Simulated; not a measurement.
# CrLi15Cl16, PBE: a self-consistent calculation at fixed positions

Program: an electronic-structure code (development build), plane waves with its own PAW datasets. The cell is a crystal's, with a point defect. It was generated, and needn't be a real material.

## Input

Lengths are in Å, energies in eV and positions fractional. Keys for the starting density, mixing and convergence are left out.

```yaml
crystal:
  lattice:
    - [-5.16536296, 5.16536296, 5.16536296]
    - [5.16536296, -5.16536296, 5.16536296]
    - [5.16536296, 5.16536296, -5.16536296]
  atoms:
    - { symbol: Cr, position: [0.0, 0.0, 0.0], spin: 4.0 }
    - { symbol: Li, position: [0.0, 0.25, 0.75] }
    - { symbol: Li, position: [0.0, 0.5, 0.5] }
    - { symbol: Li, position: [0.0, 0.75, 0.25] }
    - { symbol: Li, position: [0.25, 0.0, 0.75] }
    - { symbol: Li, position: [0.25, 0.25, 0.5] }
    - { symbol: Li, position: [0.25, 0.5, 0.25] }
    - { symbol: Li, position: [0.25, 0.75, 0.0] }
    - { symbol: Li, position: [0.5, 0.0, 0.5] }
    - { symbol: Li, position: [0.5, 0.25, 0.25] }
    - { symbol: Li, position: [0.5, 0.5, 0.0] }
    - { symbol: Li, position: [0.5, 0.75, 0.75] }
    - { symbol: Li, position: [0.75, 0.0, 0.25] }
    - { symbol: Li, position: [0.75, 0.25, 0.0] }
    - { symbol: Li, position: [0.75, 0.5, 0.75] }
    - { symbol: Li, position: [0.75, 0.75, 0.5] }
    - { symbol: Cl, position: [0.5, 0.5, 0.5] }
    - { symbol: Cl, position: [0.5, 0.75, 0.25] }
    - { symbol: Cl, position: [0.5, 0.0, 0.0] }
    - { symbol: Cl, position: [0.5, 0.25, 0.75] }
    - { symbol: Cl, position: [0.75, 0.5, 0.25] }
    - { symbol: Cl, position: [0.741759467, 0.741759467, 0.0] }
    - { symbol: Cl, position: [0.741759467, 0.0, 0.741759467] }
    - { symbol: Cl, position: [0.75, 0.25, 0.5] }
    - { symbol: Cl, position: [0.0, 0.5, 0.0] }
    - { symbol: Cl, position: [0.0, 0.741759467, 0.741759467] }
    - { symbol: Cl, position: [0.0, 0.0, 0.5] }
    - { symbol: Cl, position: [0.0, 0.258240533, 0.258240533] }
    - { symbol: Cl, position: [0.25, 0.5, 0.75] }
    - { symbol: Cl, position: [0.25, 0.75, 0.5] }
    - { symbol: Cl, position: [0.258240533, 0.0, 0.258240533] }
    - { symbol: Cl, position: [0.258240533, 0.258240533, 0.0] }
kpoints:
  mp_grid: { grid: [3, 3, 3], shift: [0.5, 0.5, 0.5] }
magnetization:
  spin_polarized: true
scf:
  occupations: { method: fermi_dirac, width: 0.0703 }
hamiltonian:
  pseudopotentials: { kind: paw }
  xc: pbe
basis:
  ecutwfc: 420
total_charge: 1
```

## Result

- Free energy: -23779.5057 eV per cell, -743.1096 eV per atom (its zero depends on the PAW datasets)
- Energy extrapolated to zero smearing: -23779.4576 eV per cell
- Valence electrons: 170
- k-points at the start of the run: 4
- Spin: collinear
- Total spin moment of the cell: about 4.0 μB

Electrons near each atom are the smooth valence density's integral over a sphere (radii in Å: Cr 1.40, Li 1.40, Cl 1.28). The spheres may overlap, only waves up to 11 Å⁻¹ are summed, and the values aren't ionic charges. The spin moments are the program's own, from other spheres that don't overlap.

| Atom | Electrons | Spin moment, μB |
|---|---|---|
| Cr 1 | 12.66 | 3.62 |
| Li 2 | 2.60 | 0.00 |
| Li 3 | 2.65 | 0.00 |
| Li 4 | 2.60 | 0.00 |
| Li 5 | 2.60 | 0.00 |
| Li 6 | 2.60 | 0.00 |
| Li 7 | 2.60 | 0.00 |
| Li 8 | 2.60 | 0.00 |
| Li 9 | 2.65 | 0.00 |
| Li 10 | 2.60 | 0.00 |
| Li 11 | 2.65 | 0.00 |
| Li 12 | 2.60 | 0.00 |
| Li 13 | 2.60 | 0.00 |
| Li 14 | 2.60 | 0.00 |
| Li 15 | 2.60 | 0.00 |
| Li 16 | 2.60 | 0.00 |
| Cl 17 | 6.25 | 0.00 |
| Cl 18 | 6.25 | 0.00 |
| Cl 19 | 6.25 | 0.00 |
| Cl 20 | 6.25 | 0.00 |
| Cl 21 | 6.25 | 0.00 |
| Cl 22 | 6.24 | 0.00 |
| Cl 23 | 6.24 | 0.00 |
| Cl 24 | 6.25 | 0.00 |
| Cl 25 | 6.25 | 0.00 |
| Cl 26 | 6.24 | 0.00 |
| Cl 27 | 6.25 | 0.00 |
| Cl 28 | 6.24 | 0.00 |
| Cl 29 | 6.25 | 0.00 |
| Cl 30 | 6.25 | 0.00 |
| Cl 31 | 6.24 | 0.00 |
| Cl 32 | 6.24 | 0.00 |

Long-wave Fourier components of the smooth valence density, as its integral over the cell times exp(-iG·r), in electrons:

| h k l | d, Å | Re | Im |
|---|---|---|---|
| 0 0 1 | 7.305 | 8.72 | 0.00 |
| 0 1 0 | 7.305 | 8.72 | 0.00 |
| 0 1 -1 | 7.305 | 8.72 | 0.00 |
| 1 0 0 | 7.305 | 8.72 | 0.00 |
| 1 0 -1 | 7.305 | 8.72 | 0.00 |
| 1 -1 0 | 7.305 | 8.72 | 0.00 |
| 1 1 -1 | 5.165 | 9.37 | 0.00 |
| 1 -1 1 | 5.165 | 9.37 | 0.00 |
| 1 -1 -1 | 5.165 | 9.37 | 0.00 |
| 0 2 -1 | 4.218 | 8.03 | 0.00 |
| 1 1 0 | 4.218 | 8.03 | 0.00 |
| 1 1 -2 | 4.218 | 8.03 | 0.00 |
| 2 0 -1 | 4.218 | 8.03 | 0.00 |
| 0 1 1 | 4.218 | 8.03 | 0.00 |

This state isn't known to be the ground state.
